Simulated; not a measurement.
# In2Ho4, PBE: a self-consistent calculation at fixed positions

Program: an electronic-structure code (development build), plane waves with its own PAW datasets. The cell is strained, with displaced atoms. It was generated, and needn't be a real material.

## Input

Lengths are in Å, energies in eV and positions fractional. Keys for the starting density, mixing and convergence are left out.

```yaml
crystal:
  lattice:
    - [2.805426, 4.663832, -0.131492]
    - [-2.621139, 4.557433, -0.143289]
    - [0.014752, -0.198396, 6.563912]
  atoms:
    - { symbol: In, position: [0.313419, 0.368421, 0.278861] }
    - { symbol: In, position: [0.673542, 0.712368, 0.718313] }
    - { symbol: Ho, position: [0.932871, 0.100099, 0.999843], spin: 4.0 }
    - { symbol: Ho, position: [0.038597, 0.974468, 0.527625], spin: -4.0 }
    - { symbol: Ho, position: [0.290157, 0.350419, 0.765653], spin: 4.0 }
    - { symbol: Ho, position: [0.739364, 0.701453, 0.269718], spin: -4.0 }
kpoints:
  mp_grid: { grid: [4, 4, 3], shift: [0.5, 0.0, 0.0] }
magnetization:
  spin_polarized: true
scf:
  occupations: { method: fermi_dirac }
hamiltonian:
  pseudopotentials: { kind: paw }
  xc: pbe
basis:
  ecutwfc: 420
```

## Result

- Free energy: -56473.9055 eV per cell, -9412.3176 eV per atom (its zero depends on the PAW datasets)
- Energy extrapolated to zero smearing: -56473.6507 eV per cell
- Valence electrons: 110
- k-points at the start of the run: 24
- Spin: collinear
- Total spin moment of the cell: about -0.1 μB

Electrons near each atom are the smooth valence density's integral over a sphere (radii in Å: In 1.40, Ho 1.40). The spheres may overlap, only waves up to 11 Å⁻¹ are summed, and the values aren't ionic charges. The spin moments are the program's own, from other spheres that don't overlap.

| Atom | Electrons | Spin moment, μB |
|---|---|---|
| In 1 | 11.63 | 0.00 |
| In 2 | 11.64 | -0.01 |
| Ho 3 | 18.92 | 3.47 |
| Ho 4 | 18.97 | -3.50 |
| Ho 5 | 18.96 | 3.52 |
| Ho 6 | 19.00 | -3.51 |

Long-wave Fourier components of the smooth valence density, as its integral over the cell times exp(-iG·r), in electrons:

| h k l | d, Å | Re | Im |
|---|---|---|---|
| 0 0 1 | 6.555 | -4.56 | 3.27 |
| 1 0 0 | 4.756 | 18.1 | 3.03 |
| 1 1 0 | 4.602 | -5.02 | 4.65 |
| 0 1 0 | 4.593 | 6.06 | -2.35 |
| 1 0 -1 | 3.897 | -14.4 | 7.50 |
| 1 1 -1 | 3.877 | 6.04 | -4.66 |
| 0 1 -1 | 3.825 | -12.8 | -17.4 |
| 1 0 1 | 3.803 | 15.3 | 5.66 |
| 0 1 1 | 3.701 | 10.1 | -12.8 |
| 1 1 1 | 3.664 | -0.47 | 3.74 |
| 0 0 2 | 3.277 | -15.3 | 1.18 |
| 1 1 -2 | 2.749 | 56.2 | -2.69 |
| 1 0 -2 | 2.732 | 29.5 | 7.01 |
| 2 1 0 | 2.717 | 54.2 | -9.65 |

This state isn't known to be the ground state. An open f shell has many self-consistent states, and a run often ends in a higher one.
